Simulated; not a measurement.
# InLaAg2, r2SCAN with spin-orbit coupling: a self-consistent calculation at fixed positions

Program: an electronic-structure code (development build), plane waves with its own PAW datasets. The cell is a known structure type with other elements put in, at an estimated volume. It was generated, and needn't be a real material.

## Input

Lengths are in Å, energies in eV and positions fractional. Keys for the starting density, mixing and convergence are left out.

```yaml
crystal:
  lattice:
    - [0.0, 3.576327, 3.576327]
    - [3.576327, 0.0, 3.576327]
    - [3.576327, 3.576327, 0.0]
  atoms:
    - { symbol: In, position: [0.0, 0.0, 0.0] }
    - { symbol: La, position: [0.5, 0.5, 0.5] }
    - { symbol: Ag, position: [0.25, 0.25, 0.25] }
    - { symbol: Ag, position: [0.75, 0.75, 0.75] }
kpoints:
  mp_grid: { grid: [4, 4, 4], shift: [0.0, 0.0, 0.0] }
magnetization:
  noncollinear: true
  spin_orbit: true
scf:
  occupations: { method: fermi_dirac, width: 0.0964 }
hamiltonian:
  pseudopotentials: { kind: paw_fr }
  xc: r2scan
basis:
  ecutwfc: 500
```

## Result

- Free energy: -27046.9319 eV per cell, -6761.7330 eV per atom (its zero depends on the PAW datasets)
- Energy extrapolated to zero smearing: -27046.9014 eV per cell
- Valence electrons: 62
- k-points at the start of the run: 8
- Spin: spinor wavefunctions, with every site's spin moment under 0.01 μB

Electrons near each atom are the smooth valence density's integral over a sphere (radii in Å: In 1.40, La 1.40, Ag 1.40). The spheres may overlap, only waves up to 11 Å⁻¹ are summed, and the values aren't ionic charges.

| Atom | Electrons |
|---|---|
| In 1 | 11.45 |
| La 2 | 8.23 |
| Ag 3 | 18.11 |
| Ag 4 | 18.11 |

Long-wave Fourier components of the smooth valence density, as its integral over the cell times exp(-iG·r), in electrons:

| h k l | d, Å | Re | Im |
|---|---|---|---|
| 0 1 0 | 4.130 | 3.41 | 0.00 |
| 1 0 0 | 4.130 | 3.41 | 0.00 |
| 1 1 1 | 4.130 | 3.41 | 0.00 |
| 0 0 1 | 4.130 | 3.41 | 0.00 |
| 0 1 1 | 3.576 | -14.4 | 0.00 |
| 1 0 1 | 3.576 | -14.4 | 0.00 |
| 1 1 0 | 3.576 | -14.4 | 0.00 |
| 1 1 2 | 2.529 | 31.0 | 0.00 |
| 1 2 1 | 2.529 | 31.0 | 0.00 |
| 1 -1 0 | 2.529 | 31.0 | 0.00 |
| 2 1 1 | 2.529 | 31.0 | 0.00 |
| 0 1 -1 | 2.529 | 31.0 | 0.00 |
| 1 0 -1 | 2.529 | 31.0 | 0.00 |
| 0 1 2 | 2.157 | 3.39 | 0.00 |

This state isn't known to be the ground state.
